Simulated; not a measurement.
# Hg2Co2O8, r2SCAN: a self-consistent calculation at fixed positions

Program: an electronic-structure code (development build), plane waves with its own PAW datasets. The cell is a known structure type with other elements put in, at an estimated volume. It was generated, and needn't be a real material.

## Input

Lengths are in Å, energies in eV and positions fractional. Keys for the starting density, mixing and convergence are left out.

```yaml
crystal:
  lattice:
    - [0.0, 5.213546, 0.0]
    - [5.213546, 0.0, 0.0]
    - [2.606773, 2.606773, -5.747168]
  atoms:
    - { symbol: Hg, position: [0.875, 0.625, 0.75] }
    - { symbol: Hg, position: [0.125, 0.375, 0.25] }
    - { symbol: Co, position: [0.375, 0.125, 0.75] }
    - { symbol: Co, position: [0.625, 0.875, 0.25] }
    - { symbol: O, position: [0.15524, 0.27492, 0.91352] }
    - { symbol: O, position: [0.77492, 0.93124, 0.41352] }
    - { symbol: O, position: [0.43124, 0.81156, 0.91352] }
    - { symbol: O, position: [0.31156, 0.65524, 0.41352] }
    - { symbol: O, position: [0.84476, 0.72508, 0.08648] }
    - { symbol: O, position: [0.22508, 0.06876, 0.58648] }
    - { symbol: O, position: [0.56876, 0.18844, 0.08648] }
    - { symbol: O, position: [0.68844, 0.34476, 0.58648] }
kpoints:
  mp_grid: { grid: [4, 4, 3], shift: [0.5, 0.5, 0.0] }
magnetization:
  spin_polarized: false
scf:
  occupations: { method: gaussian, width: 0.02 }
  lower_state_search: "off"
hamiltonian:
  pseudopotentials: { kind: paw }
  xc: r2scan
basis:
  ecutwfc: 500
```

## Result

- Free energy: -42449.3585 eV per cell, -3537.4465 eV per atom (its zero depends on the PAW datasets)
- Energy extrapolated to zero smearing: -42449.3562 eV per cell
- Valence electrons: 122
- k-points at the start of the run: 24
- Spin: not polarised

Electrons near each atom are the smooth valence density's integral over a sphere (radii in Å: Hg 1.40, Co 1.39, O 0.95). The spheres may overlap, only waves up to 11 Å⁻¹ are summed, and the values aren't ionic charges.

| Atom | Electrons |
|---|---|
| Hg 1 | 18.27 |
| Hg 2 | 18.27 |
| Co 3 | 19.02 |
| Co 4 | 19.02 |
| O 5 | 5.57 |
| O 6 | 5.57 |
| O 7 | 5.57 |
| O 8 | 5.57 |
| O 9 | 5.57 |
| O 10 | 5.57 |
| O 11 | 5.57 |
| O 12 | 5.57 |

Long-wave Fourier components of the smooth valence density, as its integral over the cell times exp(-iG·r), in electrons:

| h k l | d, Å | Re | Im |
|---|---|---|---|
| 0 1 0 | 4.748 | 3.85 | 0.00 |
| 0 1 1 | 4.748 | 3.85 | 0.00 |
| 1 0 0 | 4.748 | -3.85 | 0.00 |
| 1 0 1 | 4.748 | 3.85 | 0.00 |
| 1 1 0 | 3.103 | -51.8 | 0.00 |
| 1 1 2 | 3.103 | 51.8 | 0.00 |
| 1 -1 1 | 3.103 | 51.8 | 0.00 |
| 1 -1 -1 | 3.103 | -51.8 | 0.00 |
| 0 1 2 | 3.087 | -6.54 | 0.00 |
| 0 1 -1 | 3.087 | -6.54 | 0.00 |
| 1 0 2 | 3.087 | 6.54 | 0.00 |
| 1 0 -1 | 3.087 | -6.54 | 0.00 |
| 0 0 2 | 2.874 | -32.3 | 0.00 |
| 0 2 1 | 2.607 | 26.8 | 0.00 |

This state isn't known to be the ground state.
